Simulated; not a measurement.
# O4N4Li4, a composed functional: a self-consistent calculation at fixed positions

Program: an electronic-structure code (development build), plane waves with its own PAW datasets. The cell is a known structure type with other elements put in, at an estimated volume. It was generated, and needn't be a real material.

## Input

Lengths are in Å, energies in eV and positions fractional. Keys for the starting density, mixing and convergence are left out.

```yaml
crystal:
  lattice:
    - [4.709799, 0.0, 0.0]
    - [0.0, 4.769501, 0.0]
    - [-0.873995, 0.0, 4.842896]
  atoms:
    - { symbol: O, position: [0.0636, 0.3244, 0.3476] }
    - { symbol: O, position: [0.9364, 0.8244, 0.1524] }
    - { symbol: O, position: [0.9364, 0.6756, 0.6524] }
    - { symbol: O, position: [0.0636, 0.1756, 0.8476] }
    - { symbol: "N", position: [0.4402, 0.7546, 0.4782] }
    - { symbol: "N", position: [0.5598, 0.2546, 0.0218] }
    - { symbol: "N", position: [0.5598, 0.2454, 0.5218] }
    - { symbol: "N", position: [0.4402, 0.7454, 0.9782] }
    - { symbol: Li, position: [0.2911, 0.0472, 0.2151] }
    - { symbol: Li, position: [0.7089, 0.5472, 0.2849] }
    - { symbol: Li, position: [0.7089, 0.9528, 0.7849] }
    - { symbol: Li, position: [0.2911, 0.4528, 0.7151] }
kpoints:
  mp_grid: { grid: [4, 4, 4], shift: [0.5, 0.5, 0.0] }
magnetization:
  spin_polarized: false
scf:
  occupations: { method: fermi_dirac }
  lower_state_search: "off"
hamiltonian:
  pseudopotentials: { kind: paw }
  xc: { exchange: r2scan, correlation: pbe }
basis:
  ecutwfc: 500
```

## Result

- Free energy: -4605.6820 eV per cell, -383.8068 eV per atom (its zero depends on the PAW datasets)
- Energy extrapolated to zero smearing: -4605.5235 eV per cell
- Valence electrons: 56
- k-points at the start of the run: 16
- Spin: not polarised

Electrons near each atom are the smooth valence density's integral over a sphere (radii in Å: O 0.95, N 1.02, Li 1.40). The spheres may overlap, only waves up to 11 Å⁻¹ are summed, and the values aren't ionic charges.

| Atom | Electrons |
|---|---|
| O 1 | 5.29 |
| O 2 | 5.29 |
| O 3 | 5.29 |
| O 4 | 5.29 |
| N 5 | 4.24 |
| N 6 | 4.24 |
| N 7 | 4.24 |
| N 8 | 4.24 |
| Li 9 | 4.39 |
| Li 10 | 4.39 |
| Li 11 | 4.39 |
| Li 12 | 4.39 |

Long-wave Fourier components of the smooth valence density, as its integral over the cell times exp(-iG·r), in electrons:

| h k l | d, Å | Re | Im |
|---|---|---|---|
| 1 0 0 | 4.635 | 1.73 | 0.00 |
| 0 1 1 | 3.398 | 6.08 | 0.00 |
| 0 1 -1 | 3.398 | 6.08 | 0.00 |
| 1 1 0 | 3.324 | -3.59 | 0.00 |
| 1 -1 0 | 3.324 | 3.59 | 0.00 |
| 1 1 -1 | 2.920 | 8.25 | 0.00 |
| 1 -1 -1 | 2.920 | 8.25 | 0.00 |
| 1 1 1 | 2.591 | -0.48 | 0.00 |
| 1 -1 1 | 2.591 | -0.48 | 0.00 |
| 0 0 2 | 2.421 | -1.31 | 0.00 |
| 0 2 0 | 2.385 | -12.8 | 0.00 |
| 1 0 -2 | 2.322 | -14.6 | 0.00 |
| 2 0 0 | 2.317 | 11.2 | 0.00 |
| 0 1 2 | 2.159 | 7.70 | 0.00 |

This state isn't known to be the ground state.
